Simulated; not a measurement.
# Rh3LuSi, a composed functional: a self-consistent calculation at fixed positions

Program: an electronic-structure code (development build), plane waves with its own PAW datasets. The cell is a known structure type with other elements put in, at an estimated volume. It was generated, and needn't be a real material.

## Input

Lengths are in Å, energies in eV and positions fractional. Keys for the starting density, mixing and convergence are left out.

```yaml
crystal:
  lattice:
    - [4.265716, 0.0, 0.0]
    - [0.0, 4.265716, 0.0]
    - [0.0, 0.0, 4.265716]
  atoms:
    - { symbol: Rh, position: [0.0, 0.5, 0.5] }
    - { symbol: Rh, position: [0.5, 0.0, 0.5] }
    - { symbol: Rh, position: [0.5, 0.5, 0.0] }
    - { symbol: Lu, position: [0.0, 0.0, 0.0] }
    - { symbol: Si, position: [0.5, 0.5, 0.5] }
kpoints:
  mp_grid: { grid: [4, 4, 4], shift: [0.0, 0.0, 0.0] }
magnetization:
  spin_polarized: false
scf:
  occupations: { method: cold, width: 0.018 }
  lower_state_search: "off"
hamiltonian:
  pseudopotentials: { kind: paw }
  xc: { exchange: r2scan, correlation: pbe }
basis:
  ecutwfc: 500
```

## Result

- Free energy: -34627.3995 eV per cell, -6925.4799 eV per atom (its zero depends on the PAW datasets)
- Energy extrapolated to zero smearing: -34627.3995 eV per cell
- Valence electrons: 80
- k-points at the start of the run: 10
- Spin: not polarised

Electrons near each atom are the smooth valence density's integral over a sphere (radii in Å: Rh 1.40, Lu 1.40, Si 1.40). The spheres may overlap, only waves up to 11 Å⁻¹ are summed, and the values aren't ionic charges.

| Atom | Electrons |
|---|---|
| Rh 1 | 16.70 |
| Rh 2 | 16.70 |
| Rh 3 | 16.70 |
| Lu 4 | 22.82 |
| Si 5 | 5.90 |

Long-wave Fourier components of the smooth valence density, as its integral over the cell times exp(-iG·r), in electrons:

| h k l | d, Å | Re | Im |
|---|---|---|---|
| 0 0 1 | 4.266 | 4.64 | 0.00 |
| 0 1 0 | 4.266 | 4.64 | 0.00 |
| 1 0 0 | 4.266 | 4.64 | 0.00 |
| 0 1 1 | 3.016 | 7.47 | 0.00 |
| 0 1 -1 | 3.016 | 7.47 | 0.00 |
| 1 0 1 | 3.016 | 7.47 | 0.00 |
| 1 0 -1 | 3.016 | 7.47 | 0.00 |
| 1 1 0 | 3.016 | 7.47 | 0.00 |
| 1 -1 0 | 3.016 | 7.47 | 0.00 |
| 1 1 1 | 2.463 | 41.0 | 0.00 |
| 1 1 -1 | 2.463 | 41.0 | 0.00 |
| 1 -1 1 | 2.463 | 41.0 | 0.00 |
| 1 -1 -1 | 2.463 | 41.0 | 0.00 |
| 0 0 2 | 2.133 | 35.6 | 0.00 |

This state isn't known to be the ground state.
